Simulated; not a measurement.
# Ge2Co2Te2, BLYP: a self-consistent calculation at fixed positions

Program: an electronic-structure code (development build), plane waves with its own PAW datasets. The cell is a known structure type with other elements put in, at an estimated volume. It was generated, and needn't be a real material.

## Input

Lengths are in Å, energies in eV and positions fractional. Keys for the starting density, mixing and convergence are left out.

```yaml
crystal:
  lattice:
    - [4.747648, 0.0, 0.0]
    - [-2.373824, 4.111589, 0.0]
    - [0.0, 0.0, 5.969367]
  atoms:
    - { symbol: Ge, position: [0.3333, 0.6667, 0.75] }
    - { symbol: Ge, position: [0.6666, 0.3333, 0.25] }
    - { symbol: Co, position: [0.3333, 0.6667, 0.25] }
    - { symbol: Co, position: [0.6666, 0.3333, 0.75] }
    - { symbol: Te, position: [0.0, 0.0, 0.0] }
    - { symbol: Te, position: [0.0, 0.0, 0.5] }
kpoints:
  mp_grid: { grid: [5, 5, 3], shift: [0.0, 0.0, 0.5] }
magnetization:
  spin_polarized: false
scf:
  occupations: { method: fermi_dirac }
  lower_state_search: "off"
hamiltonian:
  pseudopotentials: { kind: paw }
  xc: blyp
basis:
  ecutwfc: 420
```

## Result

- Free energy: -32868.7146 eV per cell, -5478.1191 eV per atom (its zero depends on the PAW datasets)
- Energy extrapolated to zero smearing: -32868.5989 eV per cell
- Valence electrons: 94
- k-points at the start of the run: 18
- Spin: not polarised

Electrons near each atom are the smooth valence density's integral over a sphere (radii in Å: Ge 1.40, Co 1.39, Te 1.40). The spheres may overlap, only waves up to 11 Å⁻¹ are summed, and the values aren't ionic charges.

| Atom | Electrons |
|---|---|
| Ge 1 | 12.78 |
| Ge 2 | 12.78 |
| Co 3 | 16.32 |
| Co 4 | 16.32 |
| Te 5 | 14.12 |
| Te 6 | 14.12 |

Long-wave Fourier components of the smooth valence density, as its integral over the cell times exp(-iG·r), in electrons:

| h k l | d, Å | Re | Im |
|---|---|---|---|
| 0 1 0 | 4.112 | -2.21 | 0.00 |
| 1 0 0 | 4.112 | -2.22 | -0.01 |
| 1 -1 0 | 4.112 | -2.22 | -0.01 |
| 0 1 1 | 3.386 | 5.33 | 0.00 |
| 0 1 -1 | 3.386 | -5.33 | 0.00 |
| 1 0 1 | 3.386 | -5.33 | 0.00 |
| 1 0 -1 | 3.386 | 5.33 | 0.00 |
| 1 -1 1 | 3.386 | 5.33 | 0.00 |
| 1 -1 -1 | 3.386 | -5.33 | 0.00 |
| 0 0 2 | 2.985 | -25.8 | 0.00 |
| 0 1 2 | 2.415 | 34.6 | 0.00 |
| 0 1 -2 | 2.415 | 34.6 | 0.00 |
| 1 0 2 | 2.415 | 34.6 | 0.01 |
| 1 0 -2 | 2.415 | 34.6 | 0.01 |

This state isn't known to be the ground state.
